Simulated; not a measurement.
# Al2Te4Cd, r2SCAN: a self-consistent calculation at fixed positions

Program: an electronic-structure code (development build), plane waves with its own PAW datasets. The cell is a known structure type with other elements put in, at an estimated volume. It was generated, and needn't be a real material.

## Input

Lengths are in Å, energies in eV and positions fractional. Keys for the starting density, mixing and convergence are left out.

```yaml
crystal:
  lattice:
    - [0.0, 6.053179, 0.0]
    - [6.053179, 0.0, 0.0]
    - [3.026589, 3.026589, -6.104596]
  atoms:
    - { symbol: Al, position: [0.75, 0.25, 0.5] }
    - { symbol: Te, position: [0.375, 0.375, 0.75] }
    - { symbol: Te, position: [0.625, 0.125, 0.25] }
    - { symbol: Te, position: [0.875, 0.875, 0.75] }
    - { symbol: Te, position: [0.125, 0.625, 0.25] }
    - { symbol: Cd, position: [0.0, 0.0, 0.0] }
    - { symbol: Al, position: [0.5, 0.5, 0.0] }
kpoints:
  mp_grid: { grid: [4, 4, 3], shift: [0.5, 0.5, 0.0] }
magnetization:
  spin_polarized: false
scf:
  occupations: { method: gaussian, width: 0.027 }
  lower_state_search: "off"
hamiltonian:
  pseudopotentials: { kind: paw }
  xc: r2scan
basis:
  ecutwfc: 500
```

## Result

- Free energy: -37331.6959 eV per cell, -5333.0994 eV per atom (its zero depends on the PAW datasets)
- Energy extrapolated to zero smearing: -37331.6959 eV per cell
- Valence electrons: 90
- k-points at the start of the run: 24
- Spin: not polarised

Electrons near each atom are the smooth valence density's integral over a sphere (radii in Å: Al 1.40, Te 1.40, Cd 1.40). The spheres may overlap, only waves up to 11 Å⁻¹ are summed, and the values aren't ionic charges.

| Atom | Electrons |
|---|---|
| Al 1 | 2.04 |
| Te 2 | 14.27 |
| Te 3 | 14.27 |
| Te 4 | 14.27 |
| Te 5 | 14.27 |
| Cd 6 | 18.99 |
| Al 7 | 2.04 |

Long-wave Fourier components of the smooth valence density, as its integral over the cell times exp(-iG·r), in electrons:

| h k l | d, Å | Re | Im |
|---|---|---|---|
| 0 0 1 | 6.105 | 17.8 | 0.00 |
| 0 1 0 | 5.423 | 15.7 | -1.63 |
| 0 1 1 | 5.423 | 15.7 | 1.63 |
| 1 0 0 | 5.423 | 15.7 | 1.63 |
| 1 0 1 | 5.423 | 15.7 | -1.63 |
| 1 1 1 | 4.280 | 16.0 | 0.00 |
| 1 -1 0 | 4.280 | 16.0 | 0.00 |
| 1 1 0 | 3.505 | 16.3 | 42.7 |
| 1 1 2 | 3.505 | 16.3 | -42.7 |
| 1 -1 1 | 3.505 | 16.3 | 42.7 |
| 1 -1 -1 | 3.505 | 16.3 | -42.7 |
| 0 1 -1 | 3.377 | 13.8 | 0.53 |
| 1 0 -1 | 3.377 | 13.8 | -0.53 |
| 0 1 2 | 3.377 | 13.8 | -0.53 |

This state isn't known to be the ground state.
